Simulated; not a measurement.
# FeNiAu, PBE: a self-consistent calculation at fixed positions

Program: an electronic-structure code (development build), plane waves with its own PAW datasets. The cell is a known structure type with other elements put in, at an estimated volume. It was generated, and needn't be a real material.

## Input

Lengths are in Å, energies in eV and positions fractional. Keys for the starting density, mixing and convergence are left out.

```yaml
crystal:
  lattice:
    - [2.70809717, 0.0, 0.0]
    - [-1.35404859, 2.34528095, 0.0]
    - [0.0, 0.0, 6.63332154]
  atoms:
    - { symbol: Fe, position: [0.0, 0.0, 0.0], spin: 2.54, spin_axis: [0.0, 0.0, 1.0] }
    - { symbol: Ni, position: [0.333333333, 0.666666667, 0.333333333], spin: 1.27, spin_axis: [0.86603, 0.0, -0.5] }
    - { symbol: Au, position: [0.666666667, 0.333333333, 0.666666667] }
kpoints:
  mp_grid: { grid: [8, 8, 3], shift: [0.0, 0.0, 0.5] }
magnetization:
  noncollinear: true
  spin_orbit: false
scf:
  occupations: { method: fermi_dirac, width: 0.1421 }
hamiltonian:
  pseudopotentials: { kind: paw }
  xc: pbe
basis:
  ecutwfc: 420
```

## Result

The moments were held by a constraint that the input above leaves out: spin_locking {"lock_directions": true}.

- Free energy: -23468.8460 eV per cell, -7822.9487 eV per atom (its zero depends on the PAW datasets)
- Energy extrapolated to zero smearing: -23468.7348 eV per cell
- Valence electrons: 53
- k-points at the start of the run: 25
- Spin: spinor wavefunctions
- Total spin moment of the cell: about (0.0, 0.0, 2.9) μB

Electrons near each atom are the smooth valence density's integral over a sphere (radii in Å: Fe 1.40, Ni 1.38, Au 1.40). The spheres may overlap, only waves up to 11 Å⁻¹ are summed, and the values aren't ionic charges. The spin moments are the program's own, under a smooth weight round each atom that overlaps its neighbours', so an atom can show some of a neighbour's spin and they needn't add up to the total.

| Atom | Electrons | Spin moment (x, y, z), μB |
|---|---|---|
| Fe 1 | 15.51 | 0.00, 0.00, 2.73 |
| Ni 2 | 17.51 | 0.00, 0.00, 0.01 |
| Au 3 | 18.20 | 0.00, 0.00, 0.04 |

Long-wave Fourier components of the smooth valence density, as its integral over the cell times exp(-iG·r), in electrons:

| h k l | d, Å | Re | Im |
|---|---|---|---|
| 0 0 1 | 6.633 | -2.18 | 0.13 |
| 0 0 2 | 3.317 | -1.45 | 1.35 |
| 1 0 0 | 2.345 | -0.76 | -2.47 |
| 0 1 0 | 2.345 | -0.76 | 2.47 |
| 1 -1 0 | 2.345 | -0.76 | 2.47 |
| 1 0 1 | 2.211 | -0.63 | 2.67 |
| 1 0 -1 | 2.211 | 28.7 | 0.00 |
| 0 1 1 | 2.211 | 28.7 | 0.00 |
| 0 1 -1 | 2.211 | -0.63 | -2.67 |
| 1 -1 1 | 2.211 | 28.7 | 0.00 |
| 1 -1 -1 | 2.211 | -0.63 | -2.67 |
| 0 0 3 | 2.211 | 28.7 | 0.00 |
| 1 0 2 | 1.915 | 24.6 | 0.00 |
| 1 0 -2 | 1.915 | -0.26 | 3.09 |
